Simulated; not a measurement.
# Tl2Ho2, PBE: a self-consistent calculation at fixed positions

Program: an electronic-structure code (development build), plane waves with its own PAW datasets. The cell is a known structure type with other elements put in, at an estimated volume. It was generated, and needn't be a real material.

## Input

Lengths are in Å, energies in eV and positions fractional. Keys for the starting density, mixing and convergence are left out.

```yaml
crystal:
  lattice:
    - [3.83747051, 0.0, 3.83747051]
    - [0.0, 3.83747051, 0.0]
    - [3.83747051, 0.0, -3.83747051]
  atoms:
    - { symbol: Tl, position: [0.0, 0.5, 0.5], spin: 0.0 }
    - { symbol: Tl, position: [0.5, 0.5, 0.0], spin: 0.0 }
    - { symbol: Ho, position: [0.0, 0.0, 0.0], spin: 4.0 }
    - { symbol: Ho, position: [0.5, 0.0, 0.5], spin: -4.0 }
kpoints:
  mp_grid: { grid: [4, 5, 4], shift: [0.0, 0.0, 0.0] }
magnetization:
  spin_polarized: true
scf:
  occupations: { method: tetrahedron }
hamiltonian:
  pseudopotentials: { kind: paw }
  xc: pbe
basis:
  ecutwfc: 420
```

## Result

- Free energy: -45528.5917 eV per cell, -11382.1479 eV per atom (its zero depends on the PAW datasets)
- Valence electrons: 68
- k-points at the start of the run: 42 (the crystal's symmetry wasn't imposed)
- Spin: collinear
- Total spin moment of the cell: about 0.0 μB

Electrons near each atom are the smooth valence density's integral over a sphere (radii in Å: Tl 1.40, Ho 1.40). The spheres may overlap, only waves up to 11 Å⁻¹ are summed, and the values aren't ionic charges. The spin moments are the program's own, from other spheres that don't overlap.

| Atom | Electrons | Spin moment, μB |
|---|---|---|
| Tl 1 | 11.38 | 0.00 |
| Tl 2 | 11.38 | 0.00 |
| Ho 3 | 18.85 | 3.43 |
| Ho 4 | 18.85 | -3.42 |

Long-wave Fourier components of the smooth valence density, as its integral over the cell times exp(-iG·r), in electrons:

| h k l | d, Å | Re | Im |
|---|---|---|---|
| 0 1 0 | 3.837 | 13.8 | 0.00 |
| 1 0 1 | 3.837 | 13.8 | 0.00 |
| 1 0 -1 | 3.837 | 13.8 | 0.00 |
| 0 0 2 | 2.713 | 37.4 | 0.00 |
| 1 1 1 | 2.713 | 37.4 | 0.00 |
| 1 1 -1 | 2.713 | 37.4 | 0.00 |
| 1 -1 1 | 2.713 | 37.4 | 0.00 |
| 1 -1 -1 | 2.713 | 37.4 | 0.00 |
| 2 0 0 | 2.713 | 37.4 | 0.00 |
| 0 1 2 | 2.216 | 12.3 | 0.00 |
| 0 1 -2 | 2.216 | 12.3 | 0.00 |
| 2 1 0 | 2.216 | 12.3 | 0.00 |
| 2 -1 0 | 2.216 | 12.3 | 0.00 |
| 0 2 0 | 1.919 | 24.8 | 0.00 |

This state isn't known to be the ground state. An open f shell has many self-consistent states, and a run often ends in a higher one.
